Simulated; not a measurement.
# Ba2O3NCl2Sb2, r2SCAN: a self-consistent calculation at fixed positions

Program: an electronic-structure code (development build), plane waves with its own PAW datasets. The cell is a crystal's, with a point defect. It was generated, and needn't be a real material.

## Input

Lengths are in Å, energies in eV and positions fractional. Keys for the starting density, mixing and convergence are left out.

```yaml
crystal:
  lattice:
    - [6.053355, 0.006746, 0.108742]
    - [3.019301, -6.536163, 0.000711]
    - [-0.102513, -0.046257, -5.448033]
  atoms:
    - { symbol: Ba, position: [0.890803, 0.248685, 0.742279] }
    - { symbol: Ba, position: [0.140009, 0.735318, 0.25427] }
    - { symbol: O, position: [0.282647, 0.00081, 0.996788] }
    - { symbol: "N", position: [0.707081, 0.000359, 0.498082] }
    - { symbol: O, position: [0.712893, 0.999691, 0.995806] }
    - { symbol: O, position: [0.290377, 0.992026, 0.500498] }
    - { symbol: Cl, position: [0.239176, 0.506165, 0.747601] }
    - { symbol: Cl, position: [0.75944, 0.497074, 0.25151] }
    - { symbol: Sb, position: [0.566671, 0.86234, 0.738539] }
    - { symbol: Sb, position: [0.437099, 0.141959, 0.25275] }
kpoints:
  mp_grid: { grid: [4, 3, 4], shift: [0.5, 0.0, 0.5] }
magnetization:
  spin_polarized: false
scf:
  occupations: { method: fermi_dirac, width: 0.0131 }
  lower_state_search: "off"
hamiltonian:
  pseudopotentials: { kind: paw }
  xc: r2scan
total_charge: 1
basis:
  ecutwfc: 500
```

## Result

- Free energy: -29201.3901 eV per cell, -2920.1390 eV per atom (its zero depends on the PAW datasets)
- Energy extrapolated to zero smearing: -29201.3869 eV per cell
- Valence electrons: 86
- k-points at the start of the run: 24
- Spin: not polarised

Electrons near each atom are the smooth valence density's integral over a sphere (radii in Å: Ba 1.40, O 0.95, N 1.02, Cl 1.28, Sb 1.40). The spheres may overlap, only waves up to 11 Å⁻¹ are summed, and the values aren't ionic charges.

| Atom | Electrons |
|---|---|
| Ba 1 | 7.32 |
| Ba 2 | 7.31 |
| O 3 | 5.64 |
| N 4 | 4.84 |
| O 5 | 5.65 |
| O 6 | 5.73 |
| Cl 7 | 6.20 |
| Cl 8 | 6.19 |
| Sb 9 | 13.26 |
| Sb 10 | 13.17 |

Long-wave Fourier components of the smooth valence density, as its integral over the cell times exp(-iG·r), in electrons:

| h k l | d, Å | Re | Im |
|---|---|---|---|
| 0 1 0 | 6.539 | 25.4 | 0.12 |
| 1 0 0 | 5.495 | -17.0 | -1.70 |
| 1 1 0 | 5.487 | -17.7 | -0.95 |
| 0 0 1 | 5.445 | -0.73 | 0.18 |
| 0 1 1 | 4.219 | -5.46 | 0.38 |
| 0 1 -1 | 4.150 | 6.54 | -1.57 |
| 1 0 -1 | 3.948 | 6.60 | -0.09 |
| 1 1 -1 | 3.917 | -7.01 | 1.91 |
| 1 1 1 | 3.815 | 7.74 | 0.83 |
| 1 0 1 | 3.792 | -5.01 | 1.55 |
| 1 -1 0 | 3.540 | -17.3 | -0.03 |
| 1 2 0 | 3.534 | -14.9 | -0.99 |
| 0 2 0 | 3.269 | 14.5 | -0.41 |
| 2 1 0 | 3.025 | 16.4 | -1.67 |

This state isn't known to be the ground state.
